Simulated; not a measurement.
# Sb8Pd4, PBE: a self-consistent calculation at fixed positions

Program: an electronic-structure code (development build), plane waves with its own PAW datasets. The cell is a crystal's, with a point defect. It was generated, and needn't be a real material.

## Input

Lengths are in Å, energies in eV and positions fractional. Keys for the starting density, mixing and convergence are left out.

```yaml
crystal:
  lattice:
    - [-3.221163, -0.010156, 3.213175]
    - [3.207822, -6.413214, 3.220145]
    - [3.24409, 6.429171, 3.215791]
  atoms:
    - { symbol: Sb, position: [0.005904, 0.995263, 0.009726] }
    - { symbol: Sb, position: [0.995462, 0.493923, 0.502698] }
    - { symbol: Sb, position: [0.516036, 0.997749, 0.500843] }
    - { symbol: Sb, position: [0.489314, 0.504562, 0.993434] }
    - { symbol: Sb, position: [0.003348, 0.245556, 0.751385] }
    - { symbol: Pd, position: [0.999885, 0.738283, 0.246173], spin: 1.0 }
    - { symbol: Sb, position: [0.47591, 0.250047, 0.251583] }
    - { symbol: Sb, position: [0.500901, 0.761424, 0.743746] }
    - { symbol: Sb, position: [0.000311, 0.124919, 0.374622] }
    - { symbol: Pd, position: [0.004266, 0.628302, 0.871422], spin: 1.0 }
    - { symbol: Pd, position: [0.511514, 0.127647, 0.864419], spin: 1.0 }
    - { symbol: Pd, position: [0.497745, 0.616202, 0.375668], spin: 1.0 }
kpoints:
  mp_grid: { grid: [4, 3, 3], shift: [0.5, 0.0, 0.0] }
magnetization:
  spin_polarized: true
scf:
  occupations: { method: fermi_dirac, width: 0.0225 }
hamiltonian:
  pseudopotentials: { kind: paw }
  xc: pbe
basis:
  ecutwfc: 420
```

## Result

- Free energy: -79765.6911 eV per cell, -6647.1409 eV per atom (its zero depends on the PAW datasets)
- Energy extrapolated to zero smearing: -79765.6828 eV per cell
- Valence electrons: 192
- k-points at the start of the run: 18
- Spin: collinear, with every site's spin moment under 0.01 μB

Electrons near each atom are the smooth valence density's integral over a sphere (radii in Å: Sb 1.40, Pd 1.40). The spheres may overlap, only waves up to 11 Å⁻¹ are summed, and the values aren't ionic charges.

| Atom | Electrons |
|---|---|
| Sb 1 | 13.16 |
| Sb 2 | 13.17 |
| Sb 3 | 13.20 |
| Sb 4 | 13.07 |
| Sb 5 | 13.19 |
| Pd 6 | 17.17 |
| Sb 7 | 13.24 |
| Sb 8 | 13.14 |
| Sb 9 | 13.49 |
| Pd 10 | 17.45 |
| Pd 11 | 17.49 |
| Pd 12 | 17.40 |

Long-wave Fourier components of the smooth valence density, as its integral over the cell times exp(-iG·r), in electrons:

| h k l | d, Å | Re | Im |
|---|---|---|---|
| 0 0 1 | 7.444 | 0.98 | 0.09 |
| 0 1 0 | 7.420 | -2.75 | 5.29 |
| 0 1 -1 | 6.421 | -3.03 | -3.19 |
| 0 1 1 | 4.556 | 6.36 | 3.23 |
| 1 0 0 | 4.550 | 0.29 | -1.18 |
| 1 0 -1 | 3.890 | 5.72 | 0.56 |
| 0 1 -2 | 3.880 | -1.13 | 2.97 |
| 1 1 0 | 3.880 | -3.53 | 7.77 |
| 1 -1 0 | 3.878 | -2.01 | -3.48 |
| 1 0 1 | 3.874 | 1.59 | -4.35 |
| 0 2 -1 | 3.869 | -1.96 | -3.88 |
| 0 0 2 | 3.722 | -5.54 | 48.6 |
| 1 1 -1 | 3.720 | -0.94 | 49.7 |
| 0 2 0 | 3.710 | -2.46 | -50.5 |

This state isn't known to be the ground state.
